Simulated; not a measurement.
# Ni5Lu, PBE: a self-consistent calculation at fixed positions

Program: an electronic-structure code (development build), plane waves with its own PAW datasets. The cell is a known structure type with other elements put in, at an estimated volume. It was generated, and needn't be a real material.

## Input

Lengths are in Å, energies in eV and positions fractional. Keys for the starting density, mixing and convergence are left out.

```yaml
crystal:
  lattice:
    - [4.818951, 0.0, 0.0]
    - [-2.409476, 4.173337, 0.0]
    - [0.0, 0.0, 3.957641]
  atoms:
    - { symbol: Ni, position: [0.5, 0.0, 0.5] }
    - { symbol: Ni, position: [0.5, 0.5, 0.5] }
    - { symbol: Ni, position: [0.0, 0.5, 0.5] }
    - { symbol: Lu, position: [0.0, 0.0, 0.0] }
    - { symbol: Ni, position: [0.3333, 0.6667, 0.0] }
    - { symbol: Ni, position: [0.6666, 0.3333, 0.0] }
kpoints:
  mp_grid: { grid: [4, 4, 5], shift: [0.0, 0.0, 0.5] }
magnetization:
  spin_polarized: false
scf:
  occupations: { method: fermi_dirac }
  lower_state_search: "off"
hamiltonian:
  pseudopotentials: { kind: paw }
  xc: pbe
basis:
  ecutwfc: 420
```

## Result

- Free energy: -43933.0705 eV per cell, -7322.1784 eV per atom (its zero depends on the PAW datasets)
- Energy extrapolated to zero smearing: -43932.9396 eV per cell
- Valence electrons: 115
- k-points at the start of the run: 21
- Spin: not polarised

Electrons near each atom are the smooth valence density's integral over a sphere (radii in Å: Ni 1.38, Lu 1.40). The spheres may overlap, only waves up to 11 Å⁻¹ are summed, and the values aren't ionic charges.

| Atom | Electrons |
|---|---|
| Ni 1 | 17.97 |
| Ni 2 | 17.96 |
| Ni 3 | 17.96 |
| Lu 4 | 22.96 |
| Ni 5 | 17.94 |
| Ni 6 | 17.94 |

Long-wave Fourier components of the smooth valence density, as its integral over the cell times exp(-iG·r), in electrons:

| h k l | d, Å | Re | Im |
|---|---|---|---|
| 0 1 0 | 4.173 | -10.8 | 0.00 |
| 1 -1 0 | 4.173 | -10.8 | 0.00 |
| 1 0 0 | 4.173 | -10.8 | 0.00 |
| 0 0 1 | 3.958 | 4.56 | 0.00 |
| 0 1 1 | 2.872 | 16.7 | 0.00 |
| 0 1 -1 | 2.872 | 16.7 | 0.00 |
| 1 -1 1 | 2.872 | 16.7 | 0.00 |
| 1 -1 -1 | 2.872 | 16.7 | 0.00 |
| 1 0 1 | 2.872 | 16.7 | 0.00 |
| 1 0 -1 | 2.872 | 16.7 | 0.00 |
| 1 -2 0 | 2.409 | 26.7 | 0.01 |
| 1 1 0 | 2.409 | 26.7 | 0.01 |
| 2 -1 0 | 2.409 | 26.7 | 0.02 |
| 0 2 0 | 2.087 | 34.6 | 0.00 |

This state isn't known to be the ground state.
